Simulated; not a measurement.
# ThGe2Pd2, LDA: a self-consistent calculation at fixed positions

Program: an electronic-structure code (development build), plane waves with its own PAW datasets. The cell is a crystal's, with a point defect. It was generated, and needn't be a real material.

## Input

Lengths are in Å, energies in eV and positions fractional. Keys for the starting density, mixing and convergence are left out.

```yaml
crystal:
  lattice:
    - [-0.019546, 4.425072, 0.07878]
    - [4.345183, -0.019546, 0.054682]
    - [2.098499, 2.110098, -5.110536]
  atoms:
    - { symbol: Th, position: [0.987388, 0.996261, 0.007405] }
    - { symbol: Ge, position: [0.736826, 0.240564, 0.504398] }
    - { symbol: Pd, position: [0.243161, 0.745794, 0.498104] }
    - { symbol: Ge, position: [0.375288, 0.379141, 0.243951] }
    - { symbol: Pd, position: [0.625325, 0.633849, 0.744111] }
kpoints:
  mp_grid: { grid: [5, 5, 4], shift: [0.0, 0.5, 0.5] }
magnetization:
  spin_polarized: false
scf:
  occupations: { method: fermi_dirac }
  lower_state_search: "off"
hamiltonian:
  pseudopotentials: { kind: paw }
  xc: lda
basis:
  ecutwfc: 420
```

## Result

- Free energy: -34995.9663 eV per cell, -6999.1933 eV per atom (its zero depends on the PAW datasets)
- Energy extrapolated to zero smearing: -34995.9205 eV per cell
- Valence electrons: 76
- k-points at the start of the run: 50
- Spin: not polarised

Electrons near each atom are the smooth valence density's integral over a sphere (radii in Å: Th 1.40, Ge 1.40, Pd 1.40). The spheres may overlap, only waves up to 11 Å⁻¹ are summed, and the values aren't ionic charges.

| Atom | Electrons |
|---|---|
| Th 1 | 8.40 |
| Ge 2 | 13.09 |
| Pd 3 | 17.47 |
| Ge 4 | 13.15 |
| Pd 5 | 17.51 |

Long-wave Fourier components of the smooth valence density, as its integral over the cell times exp(-iG·r), in electrons:

| h k l | d, Å | Re | Im |
|---|---|---|---|
| 0 0 1 | 5.174 | -19.8 | 3.10 |
| 1 0 0 | 4.121 | -12.1 | -0.37 |
| 0 1 0 | 4.042 | -11.1 | 5.85 |
| 1 0 1 | 4.015 | -11.8 | 0.42 |
| 0 1 1 | 3.970 | -11.9 | -4.92 |
| 1 -1 0 | 3.114 | 3.94 | 0.68 |
| 1 1 1 | 3.084 | 3.97 | -2.04 |
| 1 0 -1 | 2.768 | 18.0 | 2.71 |
| 0 1 -1 | 2.735 | 16.7 | -1.40 |
| 1 1 0 | 2.701 | 22.2 | 0.80 |
| 1 -1 -1 | 2.676 | 22.7 | -0.71 |
| 1 0 2 | 2.674 | 17.2 | -1.58 |
| 0 1 2 | 2.669 | 15.9 | 0.66 |
| 1 -1 1 | 2.660 | 21.9 | 1.74 |

This state isn't known to be the ground state.
